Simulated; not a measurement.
# F4Pb4, r2SCAN: a self-consistent calculation at fixed positions

Program: an electronic-structure code (development build), plane waves with its own PAW datasets. The cell is a known structure type with other elements put in, at an estimated volume. It was generated, and needn't be a real material.

## Input

Lengths are in Å, energies in eV and positions fractional. Keys for the starting density, mixing and convergence are left out.

```yaml
crystal:
  lattice:
    - [5.261329, 0.0, 0.0]
    - [0.0, 6.188008, 0.0]
    - [0.0, 0.0, 5.268229]
  atoms:
    - { symbol: F, position: [0.25, 0.86, 0.67] }
    - { symbol: F, position: [0.75, 0.86, 0.33] }
    - { symbol: Pb, position: [0.25, 0.4877, 0.7348] }
    - { symbol: Pb, position: [0.75, 0.4877, 0.2652] }
    - { symbol: Pb, position: [0.25, 0.0, 0.2425] }
    - { symbol: Pb, position: [0.75, 0.0, 0.7575] }
    - { symbol: F, position: [0.25, 0.52, 0.2] }
    - { symbol: F, position: [0.75, 0.52, 0.8] }
kpoints:
  mp_grid: { grid: [4, 3, 4], shift: [0.0, 0.0, 0.5] }
magnetization:
  spin_polarized: false
scf:
  occupations: { method: fermi_dirac, width: 0.0361 }
  lower_state_search: "off"
hamiltonian:
  pseudopotentials: { kind: paw }
  xc: r2scan
basis:
  ecutwfc: 500
```

## Result

- Free energy: -50922.2901 eV per cell, -6365.2863 eV per atom (its zero depends on the PAW datasets)
- Energy extrapolated to zero smearing: -50922.2802 eV per cell
- Valence electrons: 84
- k-points at the start of the run: 12
- Spin: not polarised

Electrons near each atom are the smooth valence density's integral over a sphere (radii in Å: F 0.96, Pb 1.40). The spheres may overlap, only waves up to 11 Å⁻¹ are summed, and the values aren't ionic charges.

| Atom | Electrons |
|---|---|
| F 1 | 6.69 |
| F 2 | 6.69 |
| Pb 3 | 11.82 |
| Pb 4 | 11.82 |
| Pb 5 | 11.82 |
| Pb 6 | 11.82 |
| F 7 | 6.67 |
| F 8 | 6.67 |

Long-wave Fourier components of the smooth valence density, as its integral over the cell times exp(-iG·r), in electrons:

| h k l | d, Å | Re | Im |
|---|---|---|---|
| 0 1 0 | 6.188 | -4.53 | 10.0 |
| 0 0 1 | 5.268 | -3.33 | 0.00 |
| 0 1 1 | 4.011 | -4.78 | -3.76 |
| 0 1 -1 | 4.011 | -4.78 | -3.76 |
| 1 0 1 | 3.723 | -0.98 | 0.00 |
| 1 0 -1 | 3.723 | 0.98 | 0.00 |
| 1 1 1 | 3.190 | -14.4 | 5.05 |
| 1 1 -1 | 3.190 | 14.4 | -5.05 |
| 1 -1 1 | 3.190 | -14.4 | -5.05 |
| 1 -1 -1 | 3.190 | 14.4 | 5.05 |
| 0 2 0 | 3.094 | 39.2 | 10.6 |
| 0 2 1 | 2.668 | 3.54 | -5.76 |
| 0 2 -1 | 2.668 | 3.54 | -5.76 |
| 0 0 2 | 2.634 | -39.3 | 0.00 |

This state isn't known to be the ground state.
